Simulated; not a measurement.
# Pb2SrAl2, PBE: a self-consistent calculation at fixed positions

Program: an electronic-structure code (development build), plane waves with its own PAW datasets. The cell is disordered. It was generated, and needn't be a real material.

## Input

Lengths are in Å, energies in eV and positions fractional. Keys for the starting density, mixing and convergence are left out.

```yaml
crystal:
  lattice:
    - [4.938849, 0.233059, 0.707288]
    - [-0.41985, 4.830205, 0.36493]
    - [-0.720193, -0.189619, 4.64712]
  atoms:
    - { symbol: Pb, position: [0.507513, 0.545414, 0.963591] }
    - { symbol: Pb, position: [0.621075, 0.838543, 0.45076] }
    - { symbol: Sr, position: [0.14916, 0.239284, 0.520337] }
    - { symbol: Al, position: [0.068031, 0.751674, 0.165744] }
    - { symbol: Al, position: [0.731108, 0.064521, 0.940115] }
kpoints:
  mp_grid: { grid: [4, 4, 4], shift: [0.0, 0.0, 0.5] }
magnetization:
  spin_polarized: false
scf:
  occupations: { method: methfessel_paxton, width: 0.0302 }
  lower_state_search: "off"
hamiltonian:
  pseudopotentials: { kind: paw }
  xc: pbe
basis:
  ecutwfc: 420
```

## Result

- Free energy: -28429.0179 eV per cell, -5685.8036 eV per atom (its zero depends on the PAW datasets)
- Energy extrapolated to zero smearing: -28429.0179 eV per cell
- Valence electrons: 44
- k-points at the start of the run: 32
- Spin: not polarised

Electrons near each atom are the smooth valence density's integral over a sphere (radii in Å: Pb 1.40, Sr 1.40, Al 1.40). The spheres may overlap, only waves up to 11 Å⁻¹ are summed, and the values aren't ionic charges.

| Atom | Electrons |
|---|---|
| Pb 1 | 12.40 |
| Pb 2 | 12.43 |
| Sr 3 | 8.20 |
| Al 4 | 2.23 |
| Al 5 | 2.39 |

Long-wave Fourier components of the smooth valence density, as its integral over the cell times exp(-iG·r), in electrons:

| h k l | d, Å | Re | Im |
|---|---|---|---|
| 1 0 0 | 4.992 | -13.1 | 3.20 |
| 0 1 0 | 4.855 | -2.56 | 6.11 |
| 0 0 1 | 4.701 | -4.38 | -0.71 |
| 1 -1 0 | 3.530 | 14.1 | 13.5 |
| 0 1 1 | 3.459 | -8.74 | -2.13 |
| 1 0 -1 | 3.443 | -6.86 | 0.00 |
| 1 1 0 | 3.433 | -3.63 | -6.76 |
| 1 0 1 | 3.402 | -3.56 | -0.68 |
| 0 1 -1 | 3.301 | -14.5 | 3.54 |
| 1 -1 -1 | 2.882 | 0.54 | -8.86 |
| 1 1 1 | 2.806 | 16.7 | 5.70 |
| 1 -1 1 | 2.767 | 2.59 | -5.25 |
| 1 1 -1 | 2.740 | 15.3 | -0.49 |
| 2 0 0 | 2.496 | 5.17 | -10.1 |

This state isn't known to be the ground state.
